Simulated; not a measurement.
# Sc2GeSiAu2, a composed functional: a self-consistent calculation at fixed positions

Program: an electronic-structure code (development build), plane waves with its own PAW datasets. The cell is a crystal's, with a point defect. It was generated, and needn't be a real material.

## Input

Lengths are in Å, energies in eV and positions fractional. Keys for the starting density, mixing and convergence are left out.

```yaml
crystal:
  lattice:
    - [2.141133, 3.721177, 0.007321]
    - [-2.121265, 3.709706, -0.006157]
    - [0.021417, 0.001067, 6.768111]
  atoms:
    - { symbol: Sc, position: [0.996918, 0.001969, 0.009061] }
    - { symbol: Sc, position: [0.993632, 0.983214, 0.49473] }
    - { symbol: Ge, position: [0.344645, 0.329669, 0.292695] }
    - { symbol: Si, position: [0.666257, 0.667473, 0.806213] }
    - { symbol: Au, position: [0.340916, 0.330482, 0.701574] }
    - { symbol: Au, position: [0.664036, 0.67484, 0.20165] }
kpoints:
  mp_grid: { grid: [5, 5, 3], shift: [0.0, 0.0, 0.5] }
magnetization:
  spin_polarized: false
scf:
  occupations: { method: gaussian, width: 0.0524 }
  lower_state_search: "off"
hamiltonian:
  pseudopotentials: { kind: paw }
  xc: { exchange: pbe, correlation: lyp }
basis:
  ecutwfc: 420
```

## Result

- Free energy: -35478.2800 eV per cell, -5913.0467 eV per atom (its zero depends on the PAW datasets)
- Energy extrapolated to zero smearing: -35478.2775 eV per cell
- Valence electrons: 78
- k-points at the start of the run: 38
- Spin: not polarised

Electrons near each atom are the smooth valence density's integral over a sphere (radii in Å: Sc 1.40, Ge 1.40, Si 1.40, Au 1.40). The spheres may overlap, only waves up to 11 Å⁻¹ are summed, and the values aren't ionic charges.

| Atom | Electrons |
|---|---|
| Sc 1 | 9.65 |
| Sc 2 | 9.59 |
| Ge 3 | 13.29 |
| Si 4 | 3.50 |
| Au 5 | 18.07 |
| Au 6 | 18.22 |

Long-wave Fourier components of the smooth valence density, as its integral over the cell times exp(-iG·r), in electrons:

| h k l | d, Å | Re | Im |
|---|---|---|---|
| 0 0 1 | 6.768 | -2.33 | -10.3 |
| 1 1 0 | 3.715 | -4.84 | 9.67 |
| 1 0 0 | 3.706 | -6.58 | -6.75 |
| 0 1 0 | 3.689 | -4.14 | -7.03 |
| 0 0 2 | 3.384 | -17.3 | -8.78 |
| 1 0 1 | 3.258 | 12.5 | 12.8 |
| 1 1 1 | 3.257 | -9.98 | -6.38 |
| 1 1 -1 | 3.256 | 11.7 | -14.2 |
| 0 1 -1 | 3.246 | -10.2 | 5.51 |
| 1 0 -1 | 3.243 | -9.71 | 4.97 |
| 0 1 1 | 3.232 | 12.6 | 11.7 |
| 1 0 2 | 2.506 | 26.8 | 8.87 |
| 1 1 2 | 2.502 | 18.6 | -2.64 |
| 1 1 -2 | 2.502 | 25.6 | -8.74 |

This state isn't known to be the ground state.
